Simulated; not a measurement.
# Hg2Cs4Se4, LDA: a self-consistent calculation at fixed positions

Program: an electronic-structure code (development build), plane waves with its own PAW datasets. The cell is a slab in vacuum. It was generated, and needn't be a real material.

## Input

Lengths are in Å, energies in eV and positions fractional. Keys for the starting density, mixing and convergence are left out.

```yaml
crystal:
  lattice:
    - [8.116717, 0.0, 0.0]
    - [0.185345, 10.442821, 0.0]
    - [0.0, 0.0, 15.402303]
  atoms:
    - { symbol: Hg, position: [0.516377, 0.499341, 0.06458] }
    - { symbol: Hg, position: [0.023478, 0.986684, 0.080889] }
    - { symbol: Cs, position: [0.424779, 0.826859, 0.222268] }
    - { symbol: Cs, position: [0.603078, 0.149642, 0.222298] }
    - { symbol: Cs, position: [0.915822, 0.668188, 0.222152] }
    - { symbol: Cs, position: [0.10584, 0.320455, 0.222741] }
    - { symbol: Se, position: [0.251062, 0.594909, 0.072551] }
    - { symbol: Se, position: [0.764816, 0.41895, 0.071464] }
    - { symbol: Se, position: [0.726907, 0.911579, 0.064756] }
    - { symbol: Se, position: [0.275099, 0.093052, 0.064254] }
kpoints:
  mp_grid: { grid: [3, 2, 1], shift: [0.0, 0.0, 0.0] }
magnetization:
  spin_polarized: false
scf:
  occupations: { method: fermi_dirac }
  lower_state_search: "off"
hamiltonian:
  pseudopotentials: { kind: paw }
  xc: lda
basis:
  ecutwfc: 420
```

## Result

- Free energy: -70599.9397 eV per cell, -7059.9940 eV per atom (its zero depends on the PAW datasets)
- Energy extrapolated to zero smearing: -70599.9228 eV per cell
- Valence electrons: 140
- k-points at the start of the run: 4
- Spin: not polarised

Electrons near each atom are the smooth valence density's integral over a sphere (radii in Å: Hg 1.40, Cs 1.40, Se 1.40). The spheres may overlap, only waves up to 11 Å⁻¹ are summed, and the values aren't ionic charges.

| Atom | Electrons |
|---|---|
| Hg 1 | 18.92 |
| Hg 2 | 18.66 |
| Cs 3 | 6.66 |
| Cs 4 | 6.67 |
| Cs 5 | 6.67 |
| Cs 6 | 6.66 |
| Se 7 | 15.01 |
| Se 8 | 15.25 |
| Se 9 | 14.86 |
| Se 10 | 14.98 |

Long-wave Fourier components of the smooth valence density, as its integral over the cell times exp(-iG·r), in electrons:

| h k l | d, Å | Re | Im |
|---|---|---|---|
| 0 0 1 | 15.402 | 99.2 | -76.7 |
| 0 1 0 | 10.443 | 0.71 | 2.69 |
| 0 1 1 | 8.643 | 1.06 | 0.59 |
| 0 1 -1 | 8.643 | -1.97 | 3.50 |
| 1 0 0 | 8.115 | -3.64 | -0.57 |
| 0 0 2 | 7.701 | 34.4 | -85.2 |
| 1 0 1 | 7.180 | -4.29 | -0.65 |
| 1 0 -1 | 7.180 | -3.53 | -0.45 |
| 1 1 0 | 6.464 | 18.4 | -3.40 |
| 1 -1 0 | 6.354 | 19.9 | -3.93 |
| 0 1 2 | 6.198 | -0.08 | -0.02 |
| 0 1 -2 | 6.198 | -4.21 | 1.52 |
| 1 1 1 | 5.960 | 23.1 | -6.14 |
| 1 1 -1 | 5.960 | 25.4 | -0.52 |

This state isn't known to be the ground state.
